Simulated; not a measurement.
# Na2Br2, PBE: a self-consistent calculation at fixed positions

Program: an electronic-structure code (development build), plane waves with its own PAW datasets. The cell is strained, with displaced atoms. It was generated, and needn't be a real material.

## Input

Lengths are in Å, energies in eV and positions fractional. Keys for the starting density, mixing and convergence are left out.

```yaml
crystal:
  lattice:
    - [-2.969015, -0.001729, 2.97148]
    - [2.967029, 0.006265, 2.969494]
    - [0.007994, 5.951536, 0.004536]
  atoms:
    - { symbol: Na, position: [0.974597, 0.053099, 0.98611] }
    - { symbol: Na, position: [0.399608, 0.477763, 0.498038] }
    - { symbol: Br, position: [0.937488, 0.988836, 0.471023] }
    - { symbol: Br, position: [0.536494, 0.418274, 0.988108] }
kpoints:
  mp_grid: { grid: [4, 4, 3], shift: [0.0, 0.0, 0.5] }
magnetization:
  spin_polarized: false
scf:
  occupations: { method: methfessel_paxton, width: 0.023 }
  lower_state_search: "off"
hamiltonian:
  pseudopotentials: { kind: paw }
  xc: pbe
basis:
  ecutwfc: 420
```

## Result

- Free energy: -8545.0260 eV per cell, -2136.2565 eV per atom (its zero depends on the PAW datasets)
- Energy extrapolated to zero smearing: -8545.0260 eV per cell
- Valence electrons: 32
- k-points at the start of the run: 26
- Spin: not polarised

Electrons near each atom are the smooth valence density's integral over a sphere (radii in Å: Na 1.40, Br 1.40). The spheres may overlap, only waves up to 11 Å⁻¹ are summed, and the values aren't ionic charges.

| Atom | Electrons |
|---|---|
| Na 1 | 8.40 |
| Na 2 | 8.23 |
| Br 3 | 6.13 |
| Br 4 | 6.17 |

Long-wave Fourier components of the smooth valence density, as the integral over the cell of the density times exp(-iG·r), in electrons:

| h k l | d, Å | Re | Im |
|---|---|---|---|
| 0 0 1 | 5.952 | 0.06 | -0.01 |
| 1 0 0 | 4.201 | 1.09 | -0.39 |
| 0 1 0 | 4.198 | 0.25 | -5.44 |
| 0 1 1 | 3.435 | 7.15 | -3.61 |
| 1 0 -1 | 3.433 | 5.63 | 4.92 |
| 1 0 1 | 3.430 | 5.70 | 4.50 |
| 0 1 -1 | 3.425 | 6.42 | -3.13 |
| 0 0 2 | 2.976 | 18.6 | 2.75 |
| 1 1 0 | 2.970 | 16.5 | 5.52 |
| 1 -1 0 | 2.968 | 16.4 | 5.22 |
| 1 1 1 | 2.659 | 2.12 | -5.53 |
| 1 -1 -1 | 2.659 | -0.49 | -2.33 |
| 1 1 -1 | 2.656 | 1.57 | -6.12 |
| 1 -1 1 | 2.653 | -0.46 | -2.00 |

This state isn't known to be the ground state.
